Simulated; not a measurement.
# Ca6B2F2, Hartree-Fock: a self-consistent calculation at fixed positions

Program: an electronic-structure code (development build), plane waves with its own PAW datasets. The cell is a known structure type with other elements put in, then strained and with its atoms displaced. It was generated, and needn't be a real material.

## Input

Lengths are in Å, energies in eV and positions fractional. Keys for the starting density, mixing and convergence are left out.

```yaml
crystal:
  lattice:
    - [0.133687, 6.48647, -0.036094]
    - [6.203523, 0.133687, 0.022217]
    - [3.152896, 3.335602, -4.653075]
  atoms:
    - { symbol: Ca, position: [0.258066, 0.254211, 0.506991] }
    - { symbol: Ca, position: [0.785034, 0.817716, 0.436879] }
    - { symbol: Ca, position: [0.251476, 0.288923, 0.942868] }
    - { symbol: Ca, position: [0.237715, 0.721387, 0.067899] }
    - { symbol: Ca, position: [0.737276, 0.727475, 0.045329] }
    - { symbol: Ca, position: [0.753184, 0.257804, 0.997571] }
    - { symbol: B, position: [0.27727, 0.7668, 0.501337] }
    - { symbol: B, position: [0.728418, 0.253205, 0.503248] }
    - { symbol: F, position: [0.008396, 0.967272, 0.984143] }
    - { symbol: F, position: [0.533024, 0.540721, 0.951624] }
kpoints:
  mp_grid: { grid: [2, 2, 2], shift: [0, 0, 0] }
magnetization:
  spin_polarized: false
scf:
  occupations: { method: fermi_dirac, width: 0.0402 }
hamiltonian:
  pseudopotentials: { kind: paw }
  xc: hf
basis:
  ecutwfc: 420
```

## Result

The hybrid ran on the mesh above. Its free energy and density were then corrected to a 4×4×4 mesh, by adding the change that a PBE run showed between the two meshes.

- Free energy: -12694.4130 eV per cell, -1269.4413 eV per atom (its zero depends on the PAW datasets)
- Valence electrons: 80
- k-points at the start of the run: 8
- Spin: not polarised

Electrons near each atom are the smooth valence density's integral over a sphere (radii in Å: Ca 1.40, B 1.15, F 0.96). The spheres may overlap, only waves up to 11 Å⁻¹ are summed, and the values aren't ionic charges.

| Atom | Electrons |
|---|---|
| Ca 1 | 8.45 |
| Ca 2 | 8.52 |
| Ca 3 | 8.43 |
| Ca 4 | 8.56 |
| Ca 5 | 8.57 |
| Ca 6 | 8.46 |
| B 7 | 2.27 |
| B 8 | 2.27 |
| F 9 | 6.97 |
| F 10 | 6.92 |

Long-wave Fourier components of the smooth valence density, as its integral over the cell times exp(-iG·r), in electrons:

| h k l | d, Å | Re | Im |
|---|---|---|---|
| 1 0 1 | 5.345 | 4.56 | 0.48 |
| 1 0 0 | 5.288 | 0.67 | 0.87 |
| 0 1 0 | 5.174 | -1.45 | 2.39 |
| 0 1 1 | 5.140 | 3.44 | 1.40 |
| 0 0 1 | 4.646 | 20.7 | -2.41 |
| 1 1 1 | 4.578 | 21.3 | -3.57 |
| 1 -1 0 | 4.389 | 21.1 | 1.52 |
| 1 1 2 | 3.265 | 2.30 | -1.56 |
| 1 1 0 | 3.256 | 3.26 | 3.26 |
| 2 0 1 | 3.241 | 3.03 | -1.39 |
| 1 -1 1 | 3.211 | 2.66 | 2.14 |
| 1 -1 -1 | 3.170 | 2.21 | -3.57 |
| 0 2 1 | 3.100 | 1.01 | -0.18 |
| 1 0 2 | 2.807 | -1.48 | 0.05 |

This state isn't known to be the ground state.
